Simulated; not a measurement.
# Cs2Ag6S4, a composed functional: a self-consistent calculation at fixed positions

Program: an electronic-structure code (development build), plane waves with its own PAW datasets. The cell is a known structure type with other elements put in, at an estimated volume. It was generated, and needn't be a real material.

## Input

Lengths are in Å, energies in eV and positions fractional. Keys for the starting density, mixing and convergence are left out.

```yaml
crystal:
  lattice:
    - [0.0, 4.383026, 0.0]
    - [8.261723, -2.191513, 0.0]
    - [3.451744, 0.0, -8.288202]
  atoms:
    - { symbol: Cs, position: [0.1369, 0.2738, 0.9542] }
    - { symbol: Cs, position: [0.8631, 0.7262, 0.0458] }
    - { symbol: Ag, position: [0.5903, 0.1806, 0.3615] }
    - { symbol: Ag, position: [0.4097, 0.8194, 0.6385] }
    - { symbol: S, position: [0.522, 0.044, 0.7704] }
    - { symbol: S, position: [0.478, 0.956, 0.2296] }
    - { symbol: Ag, position: [0.0566, 0.1132, 0.6005] }
    - { symbol: Ag, position: [0.9434, 0.8868, 0.3995] }
    - { symbol: S, position: [0.1945, 0.389, 0.3152] }
    - { symbol: S, position: [0.8055, 0.611, 0.6848] }
    - { symbol: Ag, position: [0.6891, 0.3782, 0.5585] }
    - { symbol: Ag, position: [0.3109, 0.6218, 0.4415] }
kpoints:
  mp_grid: { grid: [4, 3, 2], shift: [0.5, 0.5, 0.0] }
magnetization:
  spin_polarized: false
scf:
  occupations: { method: fermi_dirac }
  lower_state_search: "off"
hamiltonian:
  pseudopotentials: { kind: paw }
  xc: { exchange: { slater: 0.33, pbe: 0.67 }, correlation: lyp }
basis:
  ecutwfc: 420
```

## Result

- Free energy: -59890.6761 eV per cell, -4990.8897 eV per atom (its zero depends on the PAW datasets)
- Energy extrapolated to zero smearing: -59890.6725 eV per cell
- Valence electrons: 156
- k-points at the start of the run: 12
- Spin: not polarised

Electrons near each atom are the smooth valence density's integral over a sphere (radii in Å: Cs 1.40, Ag 1.40, S 1.32). The spheres may overlap, only waves up to 11 Å⁻¹ are summed, and the values aren't ionic charges.

| Atom | Electrons |
|---|---|
| Cs 1 | 6.67 |
| Cs 2 | 6.67 |
| Ag 3 | 18.02 |
| Ag 4 | 18.02 |
| S 5 | 5.25 |
| S 6 | 5.25 |
| Ag 7 | 18.03 |
| Ag 8 | 18.03 |
| S 9 | 5.19 |
| S 10 | 5.19 |
| Ag 11 | 18.01 |
| Ag 12 | 18.01 |

Long-wave Fourier components of the smooth valence density, as its integral over the cell times exp(-iG·r), in electrons:

| h k l | d, Å | Re | Im |
|---|---|---|---|
| 0 0 1 | 8.288 | -73.7 | 0.00 |
| 0 1 0 | 7.627 | 16.2 | 0.00 |
| 0 1 1 | 7.146 | -6.26 | 0.00 |
| 0 1 -1 | 4.772 | -2.90 | 0.00 |
| 0 1 2 | 4.424 | -12.2 | 0.00 |
| 1 0 0 | 4.213 | -7.29 | 0.00 |
| 1 -1 0 | 4.213 | -7.29 | 0.00 |
| 0 0 2 | 4.144 | 21.4 | 0.00 |
| 0 2 1 | 4.117 | -1.23 | 0.00 |
| 1 0 1 | 3.928 | 10.5 | 0.00 |
| 1 -1 -1 | 3.928 | 10.5 | 0.00 |
| 0 2 0 | 3.813 | -14.1 | 0.00 |
| 1 0 -1 | 3.604 | 4.21 | 0.00 |
| 1 -1 1 | 3.604 | 4.21 | 0.00 |

This state isn't known to be the ground state.
